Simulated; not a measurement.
# Li2Cl8Gd, r2SCAN: a self-consistent calculation at fixed positions

Program: an electronic-structure code (development build), plane waves with its own PAW datasets. The cell is a crystal's, with a point defect. It was generated, and needn't be a real material.

## Input

Lengths are in Å, energies in eV and positions fractional. Keys for the starting density, mixing and convergence are left out.

```yaml
crystal:
  lattice:
    - [-0.121834, 6.599307, -0.078163]
    - [6.375677, -0.121834, 0.264481]
    - [2.857591, 3.318333, -6.32752]
  atoms:
    - { symbol: Li, position: [0.383436, 0.135335, 0.765027] }
    - { symbol: Li, position: [0.614893, 0.863009, 0.250235] }
    - { symbol: Cl, position: [0.875529, 0.681222, 0.084349] }
    - { symbol: Cl, position: [0.15697, 0.055519, 0.575904] }
    - { symbol: Cl, position: [0.496319, 0.206088, 0.131358] }
    - { symbol: Cl, position: [0.76508, 0.366949, 0.579027] }
    - { symbol: Cl, position: [0.121967, 0.328281, 0.904596] }
    - { symbol: Cl, position: [0.873511, 0.918034, 0.410809] }
    - { symbol: Cl, position: [0.437645, 0.796951, 0.895099] }
    - { symbol: Cl, position: [0.284824, 0.626262, 0.398112] }
    - { symbol: Gd, position: [0.83068, 0.593016, 0.763907] }
kpoints:
  mp_grid: { grid: [3, 3, 3], shift: [0.5, 0.5, 0.0] }
magnetization:
  spin_polarized: false
scf:
  occupations: { method: fermi_dirac }
  lower_state_search: standard
hamiltonian:
  pseudopotentials: { kind: paw }
  xc: r2scan
basis:
  ecutwfc: 500
```

## Result

- Free energy: -18430.8808 eV per cell, -1675.5346 eV per atom (its zero depends on the PAW datasets)
- Energy extrapolated to zero smearing: -18430.6126 eV per cell
- Valence electrons: 80
- k-points at the start of the run: 14
- Spin: not polarised

Electrons near each atom are the smooth valence density's integral over a sphere (radii in Å: Li 1.40, Cl 1.28, Gd 1.40). The spheres may overlap, only waves up to 11 Å⁻¹ are summed, and the values aren't ionic charges.

| Atom | Electrons |
|---|---|
| Li 1 | 2.97 |
| Li 2 | 2.98 |
| Cl 3 | 6.12 |
| Cl 4 | 6.00 |
| Cl 5 | 6.10 |
| Cl 6 | 6.22 |
| Cl 7 | 6.11 |
| Cl 8 | 6.10 |
| Cl 9 | 6.14 |
| Cl 10 | 6.09 |
| Gd 11 | 15.62 |

Long-wave Fourier components of the smooth valence density, as its integral over the cell times exp(-iG·r), in electrons:

| h k l | d, Å | Re | Im |
|---|---|---|---|
| 0 0 1 | 6.403 | 0.08 | 13.6 |
| 1 0 1 | 5.916 | -12.4 | 8.38 |
| 0 1 0 | 5.890 | -8.69 | 9.11 |
| 1 0 0 | 5.811 | 7.28 | 10.1 |
| 0 1 1 | 5.515 | -4.69 | -10.9 |
| 1 -1 0 | 4.661 | 1.81 | -14.8 |
| 1 1 1 | 4.496 | 3.68 | -11.5 |
| 1 -1 1 | 3.913 | 9.47 | -1.91 |
| 1 1 0 | 3.757 | -15.2 | -6.64 |
| 0 1 -1 | 3.687 | -4.22 | 10.9 |
| 1 -1 -1 | 3.639 | -13.7 | 0.08 |
| 1 0 2 | 3.620 | 9.43 | -8.89 |
| 1 1 2 | 3.606 | 14.4 | 3.07 |
| 1 0 -1 | 3.548 | 0.06 | -7.14 |

This state isn't known to be the ground state.
